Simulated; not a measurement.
# Pb2Ti2O6, r2SCAN: a self-consistent calculation at fixed positions

Program: an electronic-structure code (development build), plane waves with its own PAW datasets. The cell matches entry 2107534 of the Crystallography Open Database, at 1.042 times its volume per atom.

## Input

Lengths are in Å, energies in eV and positions fractional. Keys for the starting density, mixing and convergence are left out.

```yaml
crystal:
  lattice:
    - [4.02831004, 4.02831004, 0.0]
    - [4.02831004, -4.02831004, 0.0]
    - [0.0, 0.0, 4.02831004]
  atoms:
    - { symbol: Pb, position: [0.0, 0.0, 0.0] }
    - { symbol: Pb, position: [0.5, 0.5, 0.0] }
    - { symbol: Ti, position: [0.0, 0.5, 0.5] }
    - { symbol: Ti, position: [0.5, 0.0, 0.5] }
    - { symbol: O, position: [0.25, 0.75, 0.5] }
    - { symbol: O, position: [0.75, 0.25, 0.5] }
    - { symbol: O, position: [0.25, 0.25, 0.5] }
    - { symbol: O, position: [0.75, 0.75, 0.5] }
    - { symbol: O, position: [0.0, 0.5, 0.0] }
    - { symbol: O, position: [0.5, 0.0, 0.0] }
kpoints:
  mp_grid: { grid: [3, 3, 5], shift: [0.0, 0.0, 0.5] }
magnetization:
  spin_polarized: false
scf:
  occupations: { method: fermi_dirac, width: 0.0835 }
hamiltonian:
  pseudopotentials: { kind: paw }
  xc: r2scan
basis:
  ecutwfc: 500
```

## Result

- Free energy: -32271.1845 eV per cell, -3227.1185 eV per atom (its zero depends on the PAW datasets)
- Energy extrapolated to zero smearing: -32271.1845 eV per cell
- Valence electrons: 88
- k-points at the start of the run: 9
- Spin: not polarised

Electrons near each atom are the smooth valence density's integral over a sphere (radii in Å: Pb 1.40, Ti 1.40, O 0.95). The spheres may overlap, only waves up to 11 Å⁻¹ are summed, and the values aren't ionic charges.

| Atom | Electrons |
|---|---|
| Pb 1 | 11.73 |
| Pb 2 | 11.73 |
| Ti 3 | 11.48 |
| Ti 4 | 11.48 |
| O 5 | 5.69 |
| O 6 | 5.69 |
| O 7 | 5.69 |
| O 8 | 5.69 |
| O 9 | 5.69 |
| O 10 | 5.69 |

Long-wave Fourier components of the smooth valence density, as its integral over the cell times exp(-iG·r), in electrons:

| h k l | d, Å | Re | Im |
|---|---|---|---|
| 0 0 1 | 4.028 | -8.70 | 0.00 |
| 1 1 0 | 4.028 | -8.70 | 0.00 |
| 1 -1 0 | 4.028 | -8.70 | 0.00 |
| 0 2 0 | 2.848 | 19.0 | 0.00 |
| 1 1 1 | 2.848 | 19.0 | 0.00 |
| 1 1 -1 | 2.848 | 19.0 | 0.00 |
| 1 -1 1 | 2.848 | 19.0 | 0.00 |
| 1 -1 -1 | 2.848 | 19.0 | 0.00 |
| 2 0 0 | 2.848 | 19.0 | 0.00 |
| 0 2 1 | 2.326 | 21.6 | 0.00 |
| 0 2 -1 | 2.326 | 21.6 | 0.00 |
| 2 0 1 | 2.326 | 21.6 | 0.00 |
| 2 0 -1 | 2.326 | 21.6 | 0.00 |
| 0 0 2 | 2.014 | 36.7 | 0.00 |

This state isn't known to be the ground state.
